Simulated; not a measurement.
# Ta2S4Sn2, a composed functional: a self-consistent calculation at fixed positions

Program: an electronic-structure code (development build), plane waves with its own PAW datasets. The cell is a known structure type with other elements put in, at an estimated volume, with no exact symmetry. It was generated, and needn't be a real material.

## Input

Lengths are in Å, energies in eV and positions fractional. Keys for the starting density, mixing and convergence are left out.

```yaml
crystal:
  lattice:
    - [1.69616516, 2.85767138, -0.01682071]
    - [-1.6827805, 2.84994306, 0.02263142]
    - [-0.20807256, 0.01769622, 17.1118699]
  atoms:
    - { symbol: Ta, position: [0.334888, 0.341577, 0.242757] }
    - { symbol: Ta, position: [0.702693, 0.656318, 0.750561] }
    - { symbol: S, position: [0.003896, 0.976957, 0.163294] }
    - { symbol: S, position: [0.954146, 0.946848, 0.65481] }
    - { symbol: S, position: [0.003179, 0.97744, 0.335468] }
    - { symbol: S, position: [0.023897, 0.000873, 0.843496] }
    - { symbol: Sn, position: [0.982423, 0.972876, 0.001899] }
    - { symbol: Sn, position: [0.998227, 0.938829, 0.505878] }
kpoints:
  mp_grid: { grid: [6, 6, 1], shift: [0.0, 0.0, 0.5] }
magnetization:
  spin_polarized: false
scf:
  occupations: { method: fermi_dirac }
  lower_state_search: "off"
hamiltonian:
  pseudopotentials: { kind: paw }
  xc: { exchange: b88, correlation: pbe }
basis:
  ecutwfc: 420
```

## Result

- Free energy: -35653.2776 eV per cell, -4456.6597 eV per atom (its zero depends on the PAW datasets)
- Energy extrapolated to zero smearing: -35653.2338 eV per cell
- Valence electrons: 78
- k-points at the start of the run: 20
- Spin: not polarised

Electrons near each atom are the smooth valence density's integral over a sphere (radii in Å: Ta 1.40, S 1.32, Sn 1.40). The spheres may overlap, only waves up to 11 Å⁻¹ are summed, and the values aren't ionic charges.

| Atom | Electrons |
|---|---|
| Ta 1 | 11.56 |
| Ta 2 | 11.35 |
| S 3 | 5.76 |
| S 4 | 5.59 |
| S 5 | 5.50 |
| S 6 | 5.52 |
| Sn 7 | 12.12 |
| Sn 8 | 12.14 |

Long-wave Fourier components of the smooth valence density, as the integral over the cell of the density times exp(-iG·r), in electrons:

| h k l | d, Å | Re | Im |
|---|---|---|---|
| 0 0 1 | 17.108 | 0.61 | 0.02 |
| 0 0 2 | 8.554 | -7.02 | -2.30 |
| 0 0 3 | 5.703 | -1.49 | 2.25 |
| 0 0 4 | 4.277 | 28.3 | -0.71 |
| 0 0 5 | 3.422 | 2.04 | 0.77 |
| 1 0 0 | 2.913 | 20.5 | 1.75 |
| 0 1 0 | 2.901 | 17.8 | 5.71 |
| 1 0 -1 | 2.881 | 11.6 | -1.33 |
| 0 1 1 | 2.871 | -10.2 | -2.38 |
| 1 0 1 | 2.863 | -11.8 | 1.22 |
| 1 1 0 | 2.854 | 17.0 | 7.55 |
| 0 0 6 | 2.851 | 12.7 | -3.56 |
| 0 1 -1 | 2.850 | 10.8 | -2.13 |
| 1 1 1 | 2.816 | 10.0 | -3.03 |

This state isn't known to be the ground state.
